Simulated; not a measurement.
# Si3O6, r2SCAN: a self-consistent calculation at fixed positions

Program: an electronic-structure code (development build), plane waves with its own PAW datasets. The cell matches entry 1535066 of the Crystallography Open Database, at 1.045 times its volume per atom.

## Input

Lengths are in Å, energies in eV and positions fractional. Keys for the starting density, mixing and convergence are left out.

```yaml
crystal:
  lattice:
    - [5.09375615, 0.0, 0.0]
    - [-2.54687808, 4.41132474, 0.0]
    - [0.0, 0.0, 5.64169008]
  atoms:
    - { symbol: Si, position: [0.4602, 0.0, 0.6667] }
    - { symbol: Si, position: [0.0, 0.4602, 0.33337] }
    - { symbol: Si, position: [0.5398, 0.5398, 3.0e-05] }
    - { symbol: O, position: [0.4259, 0.2771, 0.788] }
    - { symbol: O, position: [0.7229, 0.1488, 0.45467] }
    - { symbol: O, position: [0.8512, 0.5741, 0.12133] }
    - { symbol: O, position: [0.2771, 0.4259, 0.212] }
    - { symbol: O, position: [0.1488, 0.7229, 0.54533] }
    - { symbol: O, position: [0.5741, 0.8512, 0.87867] }
kpoints:
  mp_grid: { grid: [4, 4, 3], shift: [0.0, 0.0, 0.5] }
magnetization:
  spin_polarized: false
scf:
  occupations: { method: fermi_dirac }
  lower_state_search: "off"
hamiltonian:
  pseudopotentials: { kind: paw }
  xc: r2scan
basis:
  ecutwfc: 500
```

## Result

- Free energy: -5339.6032 eV per cell, -593.2892 eV per atom (its zero depends on the PAW datasets)
- Energy extrapolated to zero smearing: -5339.6032 eV per cell
- Valence electrons: 48
- k-points at the start of the run: 10
- Spin: not polarised

Electrons near each atom are the smooth valence density's integral over a sphere (radii in Å: Si 1.40, O 0.95). The spheres may overlap, only waves up to 11 Å⁻¹ are summed, and the values aren't ionic charges.

| Atom | Electrons |
|---|---|
| Si 1 | 6.49 |
| Si 2 | 6.48 |
| Si 3 | 6.48 |
| O 4 | 5.95 |
| O 5 | 5.95 |
| O 6 | 5.95 |
| O 7 | 5.95 |
| O 8 | 5.95 |
| O 9 | 5.95 |

Long-wave Fourier components of the smooth valence density, as its integral over the cell times exp(-iG·r), in electrons:

| h k l | d, Å | Re | Im |
|---|---|---|---|
| 0 1 0 | 4.411 | -6.73 | 0.00 |
| 1 0 0 | 4.411 | -6.73 | 0.00 |
| 1 -1 0 | 4.411 | -6.73 | 0.00 |
| 0 1 1 | 3.475 | -6.84 | 11.8 |
| 0 1 -1 | 3.475 | -4.13 | -7.15 |
| 1 0 1 | 3.475 | -4.13 | -7.15 |
| 1 0 -1 | 3.475 | -6.84 | 11.8 |
| 1 -1 1 | 3.475 | 13.7 | 0.00 |
| 1 -1 -1 | 3.475 | 8.25 | 0.00 |
| 1 1 0 | 2.547 | -4.29 | 9.50 |
| 1 -2 0 | 2.547 | -4.29 | 9.50 |
| 2 -1 0 | 2.547 | -4.29 | -9.50 |
| 0 1 2 | 2.377 | 7.89 | 13.7 |
| 0 1 -2 | 2.377 | 1.29 | -2.23 |

This state isn't known to be the ground state.
